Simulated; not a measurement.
# Rb2GeF6, PBE: a self-consistent calculation at fixed positions

Program: an electronic-structure code (development build), plane waves with its own PAW datasets. The cell is a known structure type with other elements put in, at an estimated volume. It was generated, and needn't be a real material.

## Input

Lengths are in Å, energies in eV and positions fractional. Keys for the starting density, mixing and convergence are left out.

```yaml
crystal:
  lattice:
    - [2.909774, 5.039874, 0.0]
    - [-2.909774, 5.039874, 0.0]
    - [0.0, 0.0, 4.815107]
  atoms:
    - { symbol: Rb, position: [0.3333, 0.3334, 0.7] }
    - { symbol: Rb, position: [0.6667, 0.6666, 0.3] }
    - { symbol: Ge, position: [0.0, 0.0, 0.0] }
    - { symbol: F, position: [0.148, 0.704, 0.22] }
    - { symbol: F, position: [0.148, 0.148, 0.22] }
    - { symbol: F, position: [0.704, 0.148, 0.22] }
    - { symbol: F, position: [0.852, 0.296, 0.78] }
    - { symbol: F, position: [0.296, 0.852, 0.78] }
    - { symbol: F, position: [0.852, 0.852, 0.78] }
kpoints:
  mp_grid: { grid: [4, 4, 4], shift: [0.0, 0.0, 0.5] }
magnetization:
  spin_polarized: false
scf:
  occupations: { method: fermi_dirac }
  lower_state_search: "off"
hamiltonian:
  pseudopotentials: { kind: paw }
  xc: pbe
total_charge: 1
basis:
  ecutwfc: 420
```

## Result

- Free energy: -15689.4540 eV per cell, -1743.2727 eV per atom (its zero depends on the PAW datasets)
- Energy extrapolated to zero smearing: -15689.3195 eV per cell
- Valence electrons: 73
- k-points at the start of the run: 20
- Spin: not polarised

Electrons near each atom are the smooth valence density's integral over a sphere (radii in Å: Rb 1.40, Ge 1.40, F 0.96). The spheres may overlap, only waves up to 11 Å⁻¹ are summed, and the values aren't ionic charges.

| Atom | Electrons |
|---|---|
| Rb 1 | 7.45 |
| Rb 2 | 7.45 |
| Ge 3 | 14.83 |
| F 4 | 6.65 |
| F 5 | 6.65 |
| F 6 | 6.65 |
| F 7 | 6.65 |
| F 8 | 6.65 |
| F 9 | 6.65 |

Long-wave Fourier components of the smooth valence density, as its integral over the cell times exp(-iG·r), in electrons:

| h k l | d, Å | Re | Im |
|---|---|---|---|
| 0 1 0 | 5.040 | 16.8 | 0.00 |
| 1 0 0 | 5.040 | 16.8 | 0.00 |
| 1 1 0 | 5.040 | 16.8 | 0.00 |
| 0 0 1 | 4.815 | 14.7 | 0.00 |
| 0 1 1 | 3.482 | 14.4 | 0.00 |
| 0 1 -1 | 3.482 | 12.8 | 0.00 |
| 1 0 1 | 3.482 | 14.4 | 0.00 |
| 1 0 -1 | 3.482 | 12.8 | 0.00 |
| 1 1 1 | 3.482 | 12.8 | 0.00 |
| 1 1 -1 | 3.482 | 14.4 | 0.00 |
| 1 2 0 | 2.910 | 7.90 | 0.00 |
| 1 -1 0 | 2.910 | 7.90 | 0.00 |
| 2 1 0 | 2.910 | 7.91 | 0.00 |
| 0 2 0 | 2.520 | -8.36 | 0.00 |

This state isn't known to be the ground state.
